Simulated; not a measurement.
# Sn2Cd2S8Li4I, PBE: a self-consistent calculation at fixed positions

Program: an electronic-structure code (development build), plane waves with its own PAW datasets. The cell is a crystal's, with a point defect. It was generated, and needn't be a real material.

## Input

Lengths are in Å, energies in eV and positions fractional. Keys for the starting density, mixing and convergence are left out.

```yaml
crystal:
  lattice:
    - [8.354285, 0.075328, -0.272345]
    - [0.065981, 7.344418, 0.096871]
    - [-0.222128, 0.090201, 6.659978]
  atoms:
    - { symbol: Sn, position: [0.499321, 0.163323, 0.790069] }
    - { symbol: Sn, position: [0.004618, 0.826447, 0.315381] }
    - { symbol: Cd, position: [0.508059, 0.850546, 0.31541] }
    - { symbol: Cd, position: [0.989998, 0.150791, 0.814907] }
    - { symbol: S, position: [0.511083, 0.186485, 0.179186] }
    - { symbol: S, position: [0.00019, 0.812769, 0.674391] }
    - { symbol: S, position: [0.503679, 0.845771, 0.698173] }
    - { symbol: S, position: [0.990783, 0.148652, 0.206222] }
    - { symbol: S, position: [0.256158, 0.344643, 0.673967] }
    - { symbol: S, position: [0.240264, 0.675271, 0.188199] }
    - { symbol: S, position: [0.747361, 0.347326, 0.668837] }
    - { symbol: S, position: [0.76668, 0.658105, 0.167484] }
    - { symbol: Li, position: [0.242073, 0.331863, 0.30595] }
    - { symbol: Li, position: [0.263478, 0.669864, 0.814073] }
    - { symbol: Li, position: [0.748406, 0.327113, 0.312692] }
    - { symbol: Li, position: [0.766501, 0.67439, 0.796068] }
    - { symbol: I, position: [0.246866, 0.014939, 0.064847] }
kpoints:
  mp_grid: { grid: [2, 3, 3], shift: [0.5, 0.0, 0.5] }
magnetization:
  spin_polarized: false
scf:
  occupations: { method: fermi_dirac }
  lower_state_search: "off"
hamiltonian:
  pseudopotentials: { kind: paw }
  xc: pbe
basis:
  ecutwfc: 420
```

## Result

- Free energy: -44112.7438 eV per cell, -2594.8673 eV per atom (its zero depends on the PAW datasets)
- Energy extrapolated to zero smearing: -44112.6321 eV per cell
- Valence electrons: 145
- k-points at the start of the run: 9
- Spin: not polarised

Electrons near each atom are the smooth valence density's integral over a sphere (radii in Å: Sn 1.40, Cd 1.40, S 1.32, Li 1.40, I 1.40). The spheres may overlap, only waves up to 11 Å⁻¹ are summed, and the values aren't ionic charges.

| Atom | Electrons |
|---|---|
| Sn 1 | 12.18 |
| Sn 2 | 12.31 |
| Cd 3 | 18.66 |
| Cd 4 | 18.67 |
| S 5 | 5.34 |
| S 6 | 5.34 |
| S 7 | 5.32 |
| S 8 | 5.41 |
| S 9 | 5.26 |
| S 10 | 5.37 |
| S 11 | 5.23 |
| S 12 | 5.23 |
| Li 13 | 2.67 |
| Li 14 | 2.66 |
| Li 15 | 2.81 |
| Li 16 | 2.74 |
| I 17 | 15.34 |

Long-wave Fourier components of the smooth valence density, as its integral over the cell times exp(-iG·r), in electrons:

| h k l | d, Å | Re | Im |
|---|---|---|---|
| 1 0 0 | 8.339 | 1.07 | -13.1 |
| 0 1 0 | 7.341 | 43.0 | -0.60 |
| 0 0 1 | 6.647 | 11.0 | -5.52 |
| 1 1 0 | 5.564 | -0.94 | -19.6 |
| 1 -1 0 | 5.458 | -0.45 | -6.82 |
| 1 0 -1 | 5.375 | 11.5 | -21.2 |
| 1 0 1 | 5.038 | 0.00 | -3.43 |
| 0 1 1 | 4.997 | 46.3 | -19.7 |
| 0 1 -1 | 4.861 | -21.6 | -9.05 |
| 1 -1 -1 | 4.357 | 10.5 | -16.8 |
| 1 1 -1 | 4.316 | 8.49 | -19.9 |
| 1 1 1 | 4.219 | -1.44 | -5.90 |
| 2 0 0 | 4.170 | 30.3 | 0.20 |
| 1 -1 1 | 4.092 | -0.32 | -4.30 |

This state isn't known to be the ground state.
